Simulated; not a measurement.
# MnO6MoBa2, PBE: a self-consistent calculation at fixed positions

Program: an electronic-structure code (development build), plane waves with its own PAW datasets. The cell matches entry 1533568 of the Crystallography Open Database, at 1.037 times its volume per atom.

## Input

Lengths are in Å, energies in eV and positions fractional. Keys for the starting density, mixing and convergence are left out.

```yaml
crystal:
  lattice:
    - [0.0, 4.133759, 4.133759]
    - [4.133759, 0.0, 4.133759]
    - [4.133759, 4.133759, 0.0]
  atoms:
    - { symbol: Mn, position: [0.0, 0.0, 0.0] }
    - { symbol: O, position: [0.7357, 0.2643, 0.2643] }
    - { symbol: O, position: [0.2643, 0.7357, 0.2643] }
    - { symbol: O, position: [0.2643, 0.7357, 0.7357] }
    - { symbol: O, position: [0.7357, 0.2643, 0.7357] }
    - { symbol: O, position: [0.2643, 0.2643, 0.7357] }
    - { symbol: O, position: [0.7357, 0.7357, 0.2643] }
    - { symbol: Mo, position: [0.5, 0.5, 0.5] }
    - { symbol: Ba, position: [0.25, 0.25, 0.25] }
    - { symbol: Ba, position: [0.75, 0.75, 0.75] }
kpoints:
  mp_grid: { grid: [4, 4, 4], shift: [0.0, 0.0, 0.0] }
magnetization:
  spin_polarized: false
scf:
  occupations: { method: fermi_dirac }
  lower_state_search: "off"
hamiltonian:
  pseudopotentials: { kind: paw }
  xc: pbe
basis:
  ecutwfc: 420
```

## Result

- Free energy: -24165.5820 eV per cell, -2416.5582 eV per atom (its zero depends on the PAW datasets)
- Energy extrapolated to zero smearing: -24165.4809 eV per cell
- Valence electrons: 85
- k-points at the start of the run: 8
- Spin: not polarised

Electrons near each atom are the smooth valence density's integral over a sphere (radii in Å: Mn 1.40, O 0.95, Mo 1.40, Ba 1.40). The spheres may overlap, only waves up to 11 Å⁻¹ are summed, and the values aren't ionic charges.

| Atom | Electrons |
|---|---|
| Mn 1 | 14.23 |
| O 2 | 5.66 |
| O 3 | 5.66 |
| O 4 | 5.66 |
| O 5 | 5.66 |
| O 6 | 5.66 |
| O 7 | 5.66 |
| Mo 8 | 13.53 |
| Ba 9 | 7.37 |
| Ba 10 | 7.37 |

Long-wave Fourier components of the smooth valence density, as its integral over the cell times exp(-iG·r), in electrons:

| h k l | d, Å | Re | Im |
|---|---|---|---|
| 0 0 1 | 4.773 | -0.83 | 0.00 |
| 0 1 0 | 4.773 | -0.83 | 0.00 |
| 1 0 0 | 4.773 | -0.83 | 0.00 |
| 1 1 1 | 4.773 | -0.83 | 0.00 |
| 0 1 1 | 4.134 | 21.5 | 0.00 |
| 1 0 1 | 4.134 | 21.5 | 0.00 |
| 1 1 0 | 4.134 | 21.5 | 0.00 |
| 0 1 -1 | 2.923 | 15.4 | 0.00 |
| 1 0 -1 | 2.923 | 15.4 | 0.00 |
| 1 1 2 | 2.923 | 15.4 | 0.00 |
| 1 -1 0 | 2.923 | 15.4 | 0.00 |
| 1 2 1 | 2.923 | 15.4 | 0.00 |
| 2 1 1 | 2.923 | 15.4 | 0.00 |
| 0 1 2 | 2.493 | 3.75 | 0.00 |

This state isn't known to be the ground state.
